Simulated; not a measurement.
# AgSb3Li2CaMg2, PBE: a self-consistent calculation at fixed positions

Program: an electronic-structure code (development build), plane waves with its own PAW datasets. The cell is a stack of two films. It was generated, and needn't be a real material.

## Input

Lengths are in Å, energies in eV and positions fractional. Keys for the starting density, mixing and convergence are left out.

```yaml
crystal:
  lattice:
    - [4.629624, 0.009388, -0.017534]
    - [-2.306682, 3.998014, 0.015554]
    - [-0.047239, 0.021115, 12.309618]
  atoms:
    - { symbol: Ag, position: [0.41358, 0.495853, 0.166849] }
    - { symbol: Sb, position: [0.032378, 0.825286, 0.27248] }
    - { symbol: Li, position: [0.055773, 0.835289, 0.054781] }
    - { symbol: Li, position: [0.692937, 0.219778, 0.077513] }
    - { symbol: Ca, position: [0.345101, 0.518042, 0.853177] }
    - { symbol: Mg, position: [0.622927, 0.216908, 0.669705] }
    - { symbol: Mg, position: [0.004039, 0.99591, 0.488288] }
    - { symbol: Sb, position: [0.659263, 0.221285, 0.422238] }
    - { symbol: Sb, position: [0.074944, 0.94044, 0.702803] }
kpoints:
  mp_grid: { grid: [5, 5, 2], shift: [0.5, 0.5, 0.0] }
magnetization:
  spin_polarized: false
scf:
  occupations: { method: fermi_dirac }
  lower_state_search: "off"
hamiltonian:
  pseudopotentials: { kind: paw }
  xc: pbe
basis:
  ecutwfc: 420
```

## Result

- Free energy: -33117.3224 eV per cell, -3679.7025 eV per atom (its zero depends on the PAW datasets)
- Energy extrapolated to zero smearing: -33117.2411 eV per cell
- Valence electrons: 100
- k-points at the start of the run: 26
- Spin: not polarised

Electrons near each atom are the smooth valence density's integral over a sphere (radii in Å: Ag 1.40, Sb 1.40, Li 1.40, Ca 1.40, Mg 1.40). The spheres may overlap, only waves up to 11 Å⁻¹ are summed, and the values aren't ionic charges.

| Atom | Electrons |
|---|---|
| Ag 1 | 18.03 |
| Sb 2 | 13.07 |
| Li 3 | 2.65 |
| Li 4 | 2.62 |
| Ca 5 | 8.37 |
| Mg 6 | 9.23 |
| Mg 7 | 9.20 |
| Sb 8 | 13.22 |
| Sb 9 | 13.45 |

Long-wave Fourier components of the smooth valence density, as its integral over the cell times exp(-iG·r), in electrons:

| h k l | d, Å | Re | Im |
|---|---|---|---|
| 0 0 1 | 12.309 | -13.2 | -10.3 |
| 0 0 2 | 6.155 | -19.3 | -9.69 |
| 0 0 3 | 4.103 | -8.11 | -11.7 |
| 1 0 0 | 4.015 | 1.36 | -4.79 |
| 0 1 0 | 4.003 | 6.47 | -4.58 |
| 1 -1 0 | 4.000 | 15.9 | -16.6 |
| 1 0 -1 | 3.822 | -12.0 | -18.2 |
| 1 -1 -1 | 3.814 | 8.05 | 20.0 |
| 1 0 1 | 3.811 | -11.1 | -11.0 |
| 0 1 1 | 3.810 | -17.6 | 21.9 |
| 0 1 -1 | 3.803 | -29.8 | -1.19 |
| 1 -1 1 | 3.795 | 8.50 | 9.22 |
| 1 0 -2 | 3.370 | 3.18 | 7.42 |
| 1 -1 -2 | 3.367 | -6.94 | 18.5 |

This state isn't known to be the ground state.
